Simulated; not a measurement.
# Li3Bi2, PBE: a self-consistent calculation at fixed positions

Program: an electronic-structure code (development build), plane waves with its own PAW datasets. The cell is a crystal's, with a point defect. It was generated, and needn't be a real material.

## Input

Lengths are in Å, energies in eV and positions fractional. Keys for the starting density, mixing and convergence are left out.

```yaml
crystal:
  lattice:
    - [2.310755, 4.021851, 0.009692]
    - [-2.342312, 4.04007, 0.010913]
    - [-0.001946, 0.018949, 7.384225]
  atoms:
    - { symbol: Li, position: [0.383912, 0.33562, 0.660338] }
    - { symbol: Li, position: [0.604315, 0.716147, 0.361703] }
    - { symbol: Li, position: [0.051351, 0.943279, 0.456611] }
    - { symbol: Bi, position: [0.382573, 0.347041, 0.247824] }
    - { symbol: Bi, position: [0.645679, 0.707439, 0.753593] }
kpoints:
  mp_grid: { grid: [5, 5, 3], shift: [0.0, 0.0, 0.0] }
magnetization:
  spin_polarized: false
scf:
  occupations: { method: gaussian, width: 0.1113 }
  lower_state_search: "off"
hamiltonian:
  pseudopotentials: { kind: paw }
  xc: pbe
basis:
  ecutwfc: 420
```

## Result

- Free energy: -25407.1764 eV per cell, -5081.4353 eV per atom (its zero depends on the PAW datasets)
- Energy extrapolated to zero smearing: -25407.1660 eV per cell
- Valence electrons: 39
- k-points at the start of the run: 38
- Spin: not polarised

Electrons near each atom are the smooth valence density's integral over a sphere (radii in Å: Li 1.40, Bi 1.40). The spheres may overlap, only waves up to 11 Å⁻¹ are summed, and the values aren't ionic charges.

| Atom | Electrons |
|---|---|
| Li 1 | 2.76 |
| Li 2 | 2.86 |
| Li 3 | 2.59 |
| Bi 4 | 12.82 |
| Bi 5 | 12.79 |

Long-wave Fourier components of the smooth valence density, as its integral over the cell times exp(-iG·r), in electrons:

| h k l | d, Å | Re | Im |
|---|---|---|---|
| 0 0 1 | 7.384 | -5.21 | -0.51 |
| 0 1 0 | 4.044 | -8.07 | 2.49 |
| 1 1 0 | 4.031 | -6.61 | 2.21 |
| 1 0 0 | 4.016 | -15.0 | 0.41 |
| 0 0 2 | 3.692 | -18.6 | 1.41 |
| 0 1 1 | 3.551 | -14.4 | 0.85 |
| 1 1 1 | 3.546 | 12.2 | -4.60 |
| 0 1 -1 | 3.542 | 12.3 | -2.76 |
| 1 0 1 | 3.531 | -11.7 | 1.28 |
| 1 1 -1 | 3.530 | -14.7 | 4.57 |
| 1 0 -1 | 3.525 | 11.5 | -0.04 |
| 0 1 2 | 2.731 | 3.91 | 1.15 |
| 1 1 2 | 2.730 | 10.3 | -1.47 |
| 0 1 -2 | 2.723 | 11.5 | -1.40 |

This state isn't known to be the ground state.
